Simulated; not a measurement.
# Cs3Si2Al2, PBEsol with spin-orbit coupling: a self-consistent calculation at fixed positions

Program: an electronic-structure code (development build), plane waves with its own PAW datasets. The cell is a known structure type with other elements put in, at an estimated volume. It was generated, and needn't be a real material.

## Input

Lengths are in Å, energies in eV and positions fractional. Keys for the starting density, mixing and convergence are left out.

```yaml
crystal:
  lattice:
    - [0.0, 0.0, 5.305053]
    - [4.38938, 0.0, 0.0]
    - [2.19469, 10.216481, -2.652526]
  atoms:
    - { symbol: Cs, position: [0.0, 0.5, 0.0] }
    - { symbol: Si, position: [0.3665, 0.6335, 0.733] }
    - { symbol: Si, position: [0.6335, 0.3665, 0.267] }
    - { symbol: Al, position: [0.4357, 0.0643, 0.8714] }
    - { symbol: Al, position: [0.5643, 0.9357, 0.1286] }
    - { symbol: Cs, position: [0.185, 0.815, 0.37] }
    - { symbol: Cs, position: [0.815, 0.185, 0.63] }
kpoints:
  mp_grid: { grid: [4, 4, 2], shift: [0.0, 0.5, 0.5] }
magnetization:
  noncollinear: true
  spin_orbit: true
scf:
  occupations: { method: fermi_dirac }
hamiltonian:
  pseudopotentials: { kind: paw_fr }
  xc: pbesol
basis:
  ecutwfc: 420
```

## Result

- Free energy: -19060.4344 eV per cell, -2722.9192 eV per atom (its zero depends on the PAW datasets)
- Energy extrapolated to zero smearing: -19060.3549 eV per cell
- Valence electrons: 41
- k-points at the start of the run: 16
- Spin: spinor wavefunctions, with every site's spin moment under 0.01 μB

Electrons near each atom are the smooth valence density's integral over a sphere (radii in Å: Cs 1.40, Si 1.40, Al 1.40). The spheres may overlap, only waves up to 11 Å⁻¹ are summed, and the values aren't ionic charges.

| Atom | Electrons |
|---|---|
| Cs 1 | 6.71 |
| Si 2 | 3.05 |
| Si 3 | 3.05 |
| Al 4 | 1.96 |
| Al 5 | 1.96 |
| Cs 6 | 6.70 |
| Cs 7 | 6.70 |

Long-wave Fourier components of the smooth valence density, as its integral over the cell times exp(-iG·r), in electrons:

| h k l | d, Å | Re | Im |
|---|---|---|---|
| 0 0 1 | 10.216 | -0.08 | 0.00 |
| 1 0 -1 | 5.135 | 3.72 | 0.00 |
| 1 0 0 | 5.135 | 3.72 | 0.00 |
| 0 0 2 | 5.108 | -0.34 | 0.00 |
| 0 1 0 | 4.292 | -1.73 | 0.00 |
| 0 1 1 | 4.292 | -1.72 | 0.00 |
| 1 0 -2 | 4.185 | -1.74 | 0.00 |
| 1 0 1 | 4.185 | -1.73 | 0.00 |
| 0 1 2 | 3.690 | -8.70 | 0.00 |
| 0 1 -1 | 3.690 | -8.70 | 0.00 |
| 0 0 3 | 3.405 | 9.39 | 0.00 |
| 1 -1 -1 | 3.382 | 5.14 | 0.00 |
| 1 1 0 | 3.382 | 5.13 | 0.00 |
| 1 0 2 | 3.237 | 11.4 | 0.00 |

This state isn't known to be the ground state.
